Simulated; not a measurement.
# Li2In2Ni, PBEsol with spin-orbit coupling: a self-consistent calculation at fixed positions

Program: an electronic-structure code (development build), plane waves with its own PAW datasets. The cell is a known structure type with other elements put in, at an estimated volume. It was generated, and needn't be a real material.

## Input

Lengths are in Å, energies in eV and positions fractional. Keys for the starting density, mixing and convergence are left out.

```yaml
crystal:
  lattice:
    - [0.0, 3.37562548, 0.0]
    - [4.31647485, 0.0, 0.0]
    - [2.15823743, 1.68781324, -5.54028027]
  atoms:
    - { symbol: Li, position: [0.7187, 0.7187, 0.5626] }
    - { symbol: Li, position: [0.2813, 0.2813, 0.4374] }
    - { symbol: In, position: [0.6427, 0.1427, 0.7146] }
    - { symbol: In, position: [0.3573, 0.8573, 0.2854] }
    - { symbol: Ni, position: [0.0, 0.0, 0.0], spin: 2, spin_axis: [0.34919, 0.27308, -0.89638] }
kpoints:
  mp_grid: { grid: [6, 5, 3], shift: [0.0, 0.0, 0.0] }
magnetization:
  noncollinear: true
  spin_orbit: true
scf:
  occupations: { method: fermi_dirac }
hamiltonian:
  pseudopotentials: { kind: paw_fr }
  xc: pbesol
basis:
  ecutwfc: 420
```

## Result

- Free energy: -17261.7469 eV per cell, -3452.3494 eV per atom (its zero depends on the PAW datasets)
- Energy extrapolated to zero smearing: -17261.7110 eV per cell
- Valence electrons: 50
- k-points at the start of the run: 46
- Spin: spinor wavefunctions, with every site's spin moment under 0.01 μB

Electrons near each atom are the smooth valence density's integral over a sphere (radii in Å: Li 1.40, In 1.40, Ni 1.38). The spheres may overlap, only waves up to 11 Å⁻¹ are summed, and the values aren't ionic charges.

| Atom | Electrons |
|---|---|
| Li 1 | 3.61 |
| Li 2 | 3.61 |
| In 3 | 11.92 |
| In 4 | 11.92 |
| Ni 5 | 18.05 |

Long-wave Fourier components of the smooth valence density, as its integral over the cell times exp(-iG·r), in electrons:

| h k l | d, Å | Re | Im |
|---|---|---|---|
| 0 0 1 | 5.540 | 7.07 | 0.00 |
| 0 1 1 | 4.022 | 26.1 | 0.00 |
| 0 1 0 | 4.022 | 26.1 | 0.00 |
| 1 0 1 | 3.229 | 3.46 | 0.00 |
| 1 0 0 | 3.229 | 3.46 | 0.00 |
| 0 1 2 | 2.806 | 2.32 | 0.00 |
| 0 1 -1 | 2.806 | 2.31 | 0.00 |
| 0 0 2 | 2.770 | 3.23 | 0.00 |
| 1 -1 0 | 2.659 | 2.79 | 0.00 |
| 1 1 1 | 2.659 | 2.79 | 0.00 |
| 1 0 2 | 2.492 | 25.2 | 0.00 |
| 1 0 -1 | 2.492 | 25.2 | 0.00 |
| 1 1 2 | 2.397 | 11.6 | 0.00 |
| 1 -1 1 | 2.397 | 11.6 | 0.00 |

This state isn't known to be the ground state.
